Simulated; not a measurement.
# Se4NiRh2, a composed functional: a self-consistent calculation at fixed positions

Program: an electronic-structure code (development build), plane waves with its own PAW datasets. The cell is a crystal's, with a point defect. It was generated, and needn't be a real material.

## Input

Lengths are in Å, energies in eV and positions fractional. Keys for the starting density, mixing and convergence are left out.

```yaml
crystal:
  lattice:
    - [-0.013822, 3.640362, 0.045602]
    - [6.213335, -1.84351, 0.079273]
    - [2.915419, -0.080387, -5.516793]
  atoms:
    - { symbol: Se, position: [0.078212, 0.210088, 0.554348] }
    - { symbol: Se, position: [0.873411, 0.728363, 0.464004] }
    - { symbol: Se, position: [0.648741, 0.252949, 0.049188] }
    - { symbol: Ni, position: [0.392729, 0.723562, 0.997615] }
    - { symbol: Rh, position: [0.6853, 0.459393, 0.268021] }
    - { symbol: Rh, position: [0.264612, 0.534, 0.69121] }
    - { symbol: Se, position: [0.010007, 0.001179, 0.982058] }
kpoints:
  mp_grid: { grid: [5, 3, 3], shift: [0.0, 0.5, 0.0] }
magnetization:
  spin_polarized: false
scf:
  occupations: { method: cold, width: 0.0708 }
  lower_state_search: "off"
hamiltonian:
  pseudopotentials: { kind: paw }
  xc: { exchange: rpbe, correlation: lyp }
basis:
  ecutwfc: 420
```

## Result

- Free energy: -40557.3140 eV per cell, -5793.9020 eV per atom (its zero depends on the PAW datasets)
- Energy extrapolated to zero smearing: -40557.3133 eV per cell
- Valence electrons: 116
- k-points at the start of the run: 23
- Spin: not polarised

Electrons near each atom are the smooth valence density's integral over a sphere (radii in Å: Se 1.40, Ni 1.38, Rh 1.40). The spheres may overlap, only waves up to 11 Å⁻¹ are summed, and the values aren't ionic charges.

| Atom | Electrons |
|---|---|
| Se 1 | 15.16 |
| Se 2 | 15.41 |
| Se 3 | 15.25 |
| Ni 4 | 17.61 |
| Rh 5 | 16.55 |
| Rh 6 | 16.51 |
| Se 7 | 15.23 |

Long-wave Fourier components of the smooth valence density, as the integral over the cell of the density times exp(-iG·r), in electrons:

| h k l | d, Å | Re | Im |
|---|---|---|---|
| 0 0 1 | 5.563 | 9.81 | -1.82 |
| 0 1 0 | 5.535 | -15.9 | 1.82 |
| 0 1 1 | 5.303 | 12.6 | 5.22 |
| 1 0 0 | 3.462 | 6.20 | 1.67 |
| 1 -1 0 | 3.452 | 10.8 | 4.21 |
| 0 1 -1 | 3.255 | 15.4 | -1.34 |
| 1 -1 -1 | 3.178 | 10.6 | 1.26 |
| 0 1 2 | 3.114 | 11.3 | 12.1 |
| 1 0 1 | 3.108 | 4.68 | 7.27 |
| 0 2 1 | 3.100 | 13.1 | 8.03 |
| 1 0 -1 | 2.796 | -45.4 | -8.32 |
| 0 0 2 | 2.781 | 31.8 | -9.86 |
| 0 2 0 | 2.768 | -13.5 | -11.0 |
| 1 -1 1 | 2.738 | -41.4 | 4.98 |

This state isn't known to be the ground state. Spin polarisation was switched off, and a magnetic state may lie much lower.
